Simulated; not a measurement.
# BaAuCr3, a composed functional: a self-consistent calculation at fixed positions

Program: an electronic-structure code (development build), plane waves with its own PAW datasets. The cell is a known structure type with other elements put in, at an estimated volume. It was generated, and needn't be a real material.

## Input

Lengths are in Å, energies in eV and positions fractional. Keys for the starting density, mixing and convergence are left out.

```yaml
crystal:
  lattice:
    - [0.0, 4.413066, 0.0]
    - [4.413066, 0.0, 0.0]
    - [2.206533, 2.206533, -4.905777]
  atoms:
    - { symbol: Ba, position: [0.0, 0.0, 0.0] }
    - { symbol: Au, position: [0.35808, 0.35808, 0.28384] }
    - { symbol: Cr, position: [0.60039, 0.60039, 0.79922], spin: 3.0 }
    - { symbol: Cr, position: [0.24971, 0.74971, 0.50058], spin: -3.0 }
    - { symbol: Cr, position: [0.74971, 0.24971, 0.50058], spin: 3.0 }
kpoints:
  mp_grid: { grid: [3, 3, 2], shift: [0, 0, 0] }
magnetization:
  spin_polarized: true
scf:
  occupations: { method: fermi_dirac, width: 0.1375 }
hamiltonian:
  pseudopotentials: { kind: paw }
  xc: { preset: r2scan0, exx: 0.325 }
basis:
  ecutwfc: 500
```

## Result

The hybrid ran on the mesh above. Its free energy and density were then corrected to a 5×5×4 mesh, by adding the change that an r2SCAN run showed between the two meshes.

- Free energy: -29264.3388 eV per cell, -5852.8678 eV per atom (its zero depends on the PAW datasets)
- Valence electrons: 71
- k-points at the start of the run: 10
- Spin: collinear
- Total spin moment of the cell: about -4.2 μB

Electrons near each atom are the smooth valence density's integral over a sphere (radii in Å: Ba 1.40, Au 1.40, Cr 1.40). The spheres may overlap, only waves up to 11 Å⁻¹ are summed, and the values aren't ionic charges. The spin moments are the program's own, from other spheres that don't overlap.

| Atom | Electrons | Spin moment, μB |
|---|---|---|
| Ba 1 | 7.48 | -0.04 |
| Au 2 | 18.41 | -0.09 |
| Cr 3 | 13.45 | 3.62 |
| Cr 4 | 13.44 | -3.65 |
| Cr 5 | 13.44 | -3.65 |

Long-wave Fourier components of the smooth valence density, as its integral over the cell times exp(-iG·r), in electrons:

| h k l | d, Å | Re | Im |
|---|---|---|---|
| 0 0 1 | 4.906 | -17.1 | -3.91 |
| 0 1 0 | 4.025 | -12.7 | -4.66 |
| 0 1 1 | 4.025 | -12.7 | 4.65 |
| 1 0 0 | 4.025 | -12.7 | -4.66 |
| 1 0 1 | 4.025 | -12.7 | 4.65 |
| 1 1 1 | 3.120 | 6.15 | 0.00 |
| 1 -1 0 | 3.120 | 6.17 | 0.00 |
| 1 1 0 | 2.633 | 20.2 | 1.96 |
| 1 1 2 | 2.633 | 20.2 | -1.95 |
| 1 -1 1 | 2.633 | 20.2 | -1.96 |
| 1 -1 -1 | 2.633 | 20.2 | 1.96 |
| 0 1 2 | 2.628 | 14.5 | -3.49 |
| 0 1 -1 | 2.628 | 14.5 | 3.49 |
| 1 0 2 | 2.628 | 14.5 | -3.49 |

This state isn't known to be the ground state.
